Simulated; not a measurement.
# F12Ta2Ag2, r2SCAN: a self-consistent calculation at fixed positions

Program: an electronic-structure code (development build), plane waves with its own PAW datasets. The cell is strained, with displaced atoms. It was generated, and needn't be a real material.

## Input

Lengths are in Å, energies in eV and positions fractional. Keys for the starting density, mixing and convergence are left out.

```yaml
crystal:
  lattice:
    - [5.032669, -0.01551, 0.06313]
    - [-0.01551, 5.029291, 0.076162]
    - [0.121397, 0.146458, 9.427298]
  atoms:
    - { symbol: F, position: [0.733821, 0.740525, 0.000545] }
    - { symbol: F, position: [0.274817, 0.727727, 0.501581] }
    - { symbol: F, position: [0.265722, 0.259503, 0.002225] }
    - { symbol: F, position: [0.735202, 0.268292, 0.504654] }
    - { symbol: F, position: [0.815049, 0.202002, 0.133911] }
    - { symbol: F, position: [0.817304, 0.8095, 0.636746] }
    - { symbol: F, position: [0.191991, 0.813439, 0.140497] }
    - { symbol: F, position: [0.205132, 0.192057, 0.636196] }
    - { symbol: F, position: [0.817682, 0.805193, 0.365892] }
    - { symbol: F, position: [0.808103, 0.188084, 0.865501] }
    - { symbol: F, position: [0.185767, 0.190655, 0.361593] }
    - { symbol: F, position: [0.191903, 0.811383, 0.863907] }
    - { symbol: Ta, position: [0.999563, 0.002744, 0.998967] }
    - { symbol: Ta, position: [0.00561, 0.001073, 0.500084] }
    - { symbol: Ag, position: [0.500915, 0.503654, 0.244761] }
    - { symbol: Ag, position: [0.493742, 0.49644, 0.756397] }
kpoints:
  mp_grid: { grid: [4, 4, 2], shift: [0.5, 0.5, 0.5] }
magnetization:
  spin_polarized: false
scf:
  occupations: { method: fermi_dirac }
  lower_state_search: "off"
hamiltonian:
  pseudopotentials: { kind: paw }
  xc: r2scan
basis:
  ecutwfc: 500
```

## Result

- Free energy: -44825.7250 eV per cell, -2801.6078 eV per atom (its zero depends on the PAW datasets)
- Energy extrapolated to zero smearing: -44825.7250 eV per cell
- Valence electrons: 148
- k-points at the start of the run: 16
- Spin: not polarised

Electrons near each atom are the smooth valence density's integral over a sphere (radii in Å: F 0.96, Ta 1.40, Ag 1.40). The spheres may overlap, only waves up to 11 Å⁻¹ are summed, and the values aren't ionic charges.

| Atom | Electrons |
|---|---|
| F 1 | 6.79 |
| F 2 | 6.75 |
| F 3 | 6.80 |
| F 4 | 6.76 |
| F 5 | 6.79 |
| F 6 | 6.82 |
| F 7 | 6.78 |
| F 8 | 6.77 |
| F 9 | 6.78 |
| F 10 | 6.81 |
| F 11 | 6.83 |
| F 12 | 6.79 |
| Ta 13 | 12.58 |
| Ta 14 | 12.43 |
| Ag 15 | 17.71 |
| Ag 16 | 17.71 |

Long-wave Fourier components of the smooth valence density, as the integral over the cell of the density times exp(-iG·r), in electrons:

| h k l | d, Å | Re | Im |
|---|---|---|---|
| 0 0 1 | 9.422 | 1.30 | 0.13 |
| 1 0 0 | 5.031 | 2.90 | -1.29 |
| 0 1 0 | 5.027 | 2.76 | -0.38 |
| 0 0 2 | 4.711 | 5.12 | -0.38 |
| 0 1 1 | 4.493 | 0.48 | -0.15 |
| 1 0 1 | 4.486 | -0.50 | -0.17 |
| 1 0 -1 | 4.392 | -1.31 | 1.27 |
| 0 1 -1 | 4.380 | -0.87 | -0.98 |
| 1 -1 0 | 3.568 | 49.6 | -0.34 |
| 1 1 0 | 3.544 | 49.3 | -0.36 |
| 0 1 2 | 3.492 | 37.1 | -0.19 |
| 1 0 2 | 3.483 | 37.0 | 1.55 |
| 1 0 -2 | 3.396 | 36.8 | 0.72 |
| 0 1 -2 | 3.386 | 37.7 | -0.73 |

This state isn't known to be the ground state.
